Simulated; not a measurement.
# Si2Nd2Ru2, a composed functional: a self-consistent calculation at fixed positions

Program: an electronic-structure code (development build), plane waves with its own PAW datasets. The cell is a known structure type with other elements put in, at an estimated volume. It was generated, and needn't be a real material.

## Input

Lengths are in Å, energies in eV and positions fractional. Keys for the starting density, mixing and convergence are left out.

```yaml
crystal:
  lattice:
    - [4.116615, 0.0, 0.0]
    - [0.0, 4.116615, 0.0]
    - [0.0, 0.0, 6.919355]
  atoms:
    - { symbol: Si, position: [0.25, 0.25, 0.175] }
    - { symbol: Si, position: [0.75, 0.75, 0.825] }
    - { symbol: Nd, position: [0.25, 0.25, 0.679] }
    - { symbol: Nd, position: [0.75, 0.75, 0.321] }
    - { symbol: Ru, position: [0.75, 0.25, 0.0] }
    - { symbol: Ru, position: [0.25, 0.75, 0.0] }
kpoints:
  mp_grid: { grid: [5, 5, 3], shift: [0.5, 0.5, 0.0] }
magnetization:
  spin_polarized: false
scf:
  occupations: { method: fermi_dirac }
  lower_state_search: "off"
hamiltonian:
  pseudopotentials: { kind: paw }
  xc: { exchange: { slater: 0.66, pbe: 0.34 }, correlation: pbesol }
basis:
  ecutwfc: 420
```

## Result

- Free energy: -27121.6908 eV per cell, -4520.2818 eV per atom (its zero depends on the PAW datasets)
- Energy extrapolated to zero smearing: -27121.1112 eV per cell
- Valence electrons: 68
- k-points at the start of the run: 12
- Spin: not polarised

Electrons near each atom are the smooth valence density's integral over a sphere (radii in Å: Si 1.40, Nd 1.40, Ru 1.40). The spheres may overlap, only waves up to 11 Å⁻¹ are summed, and the values aren't ionic charges.

| Atom | Electrons |
|---|---|
| Si 1 | 3.90 |
| Si 2 | 3.90 |
| Nd 3 | 11.59 |
| Nd 4 | 11.59 |
| Ru 5 | 15.56 |
| Ru 6 | 15.56 |

Long-wave Fourier components of the smooth valence density, as its integral over the cell times exp(-iG·r), in electrons:

| h k l | d, Å | Re | Im |
|---|---|---|---|
| 0 0 1 | 6.919 | 21.7 | 0.00 |
| 0 1 1 | 3.538 | 11.3 | 0.00 |
| 0 1 -1 | 3.538 | -11.3 | 0.00 |
| 1 0 1 | 3.538 | 11.3 | 0.00 |
| 1 0 -1 | 3.538 | -11.3 | 0.00 |
| 0 0 2 | 3.460 | 10.0 | 0.00 |
| 1 1 0 | 2.911 | 4.29 | 0.00 |
| 1 -1 0 | 2.911 | -4.29 | 0.00 |
| 1 1 1 | 2.683 | 21.4 | 0.00 |
| 1 1 -1 | 2.683 | 21.4 | 0.00 |
| 1 -1 1 | 2.683 | -21.4 | 0.00 |
| 1 -1 -1 | 2.683 | -21.4 | 0.00 |
| 0 1 2 | 2.648 | -9.58 | 0.00 |
| 0 1 -2 | 2.648 | 9.58 | 0.00 |

This state isn't known to be the ground state.
